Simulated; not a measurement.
# LaRh3B, r2SCAN +U: a self-consistent calculation at fixed positions

Program: an electronic-structure code (development build), plane waves with its own PAW datasets. The cell is a known structure type with other elements put in, then strained and with its atoms displaced. It was generated, and needn't be a real material.

## Input

Lengths are in Å, energies in eV and positions fractional. Keys for the starting density, mixing and convergence are left out.

```yaml
crystal:
  lattice:
    - [4.121151, -0.243985, 0.04827]
    - [-0.243985, 4.318134, -0.054158]
    - [0.04827, -0.054158, 4.310537]
  atoms:
    - { symbol: La, position: [0.010673, 0.993178, 0.008858] }
    - { symbol: Rh, position: [0.989308, 0.473087, 0.477759] }
    - { symbol: Rh, position: [0.494016, 0.972512, 0.484754] }
    - { symbol: Rh, position: [0.476108, 0.488391, 0.995466] }
    - { symbol: B, position: [0.486661, 0.500483, 0.49121] }
kpoints:
  mp_grid: { grid: [5, 4, 4], shift: [0.0, 0.0, 0.0] }
magnetization:
  spin_polarized: false
scf:
  occupations: { method: tetrahedron }
  lower_state_search: "off"
hamiltonian:
  pseudopotentials: { kind: paw }
  xc: r2scan
  hubbard:
    projectors: all-electron-ortho-atomic
    sites: [{ species: Rh, l: d, u_eff: 2.56 }]
basis:
  ecutwfc: 500
```

## Result

- Free energy: -25665.1588 eV per cell, -5133.0318 eV per atom (its zero depends on the PAW datasets)
- Valence electrons: 65
- k-points at the start of the run: 42
- Spin: not polarised

Electrons near each atom are the smooth valence density's integral over a sphere (radii in Å: La 1.40, Rh 1.40, B 1.15). The spheres may overlap, only waves up to 11 Å⁻¹ are summed, and the values aren't ionic charges.

| Atom | Electrons |
|---|---|
| La 1 | 8.37 |
| Rh 2 | 16.63 |
| Rh 3 | 16.57 |
| Rh 4 | 16.56 |
| B 5 | 3.26 |

Eigenvalues of the Hubbard occupation matrices (for one spin):

- Rh 2 4d: 0.77 0.78 0.83 0.89 0.93
- Rh 3 4d: 0.78 0.79 0.83 0.89 0.92
- Rh 4 4d: 0.77 0.80 0.84 0.89 0.92

Long-wave Fourier components of the smooth valence density, as its integral over the cell times exp(-iG·r), in electrons:

| h k l | d, Å | Re | Im |
|---|---|---|---|
| 0 0 1 | 4.309 | -8.88 | -3.28 |
| 0 1 0 | 4.295 | -9.03 | -0.64 |
| 1 0 0 | 4.100 | -8.86 | -2.17 |
| 1 -1 0 | 3.152 | -5.37 | 3.20 |
| 0 1 -1 | 3.078 | -5.49 | -0.71 |
| 0 1 1 | 3.007 | -5.59 | -0.71 |
| 1 0 1 | 3.002 | -5.23 | -3.02 |
| 1 0 -1 | 2.940 | -5.42 | -1.14 |
| 1 1 0 | 2.809 | -5.27 | -2.28 |
| 1 -1 1 | 2.585 | 30.0 | 0.31 |
| 1 -1 -1 | 2.505 | 28.4 | -4.00 |
| 1 1 -1 | 2.354 | 26.5 | 3.48 |
| 1 1 1 | 2.352 | 25.5 | 7.44 |
| 0 0 2 | 2.154 | 24.4 | 3.75 |

This state isn't known to be the ground state.
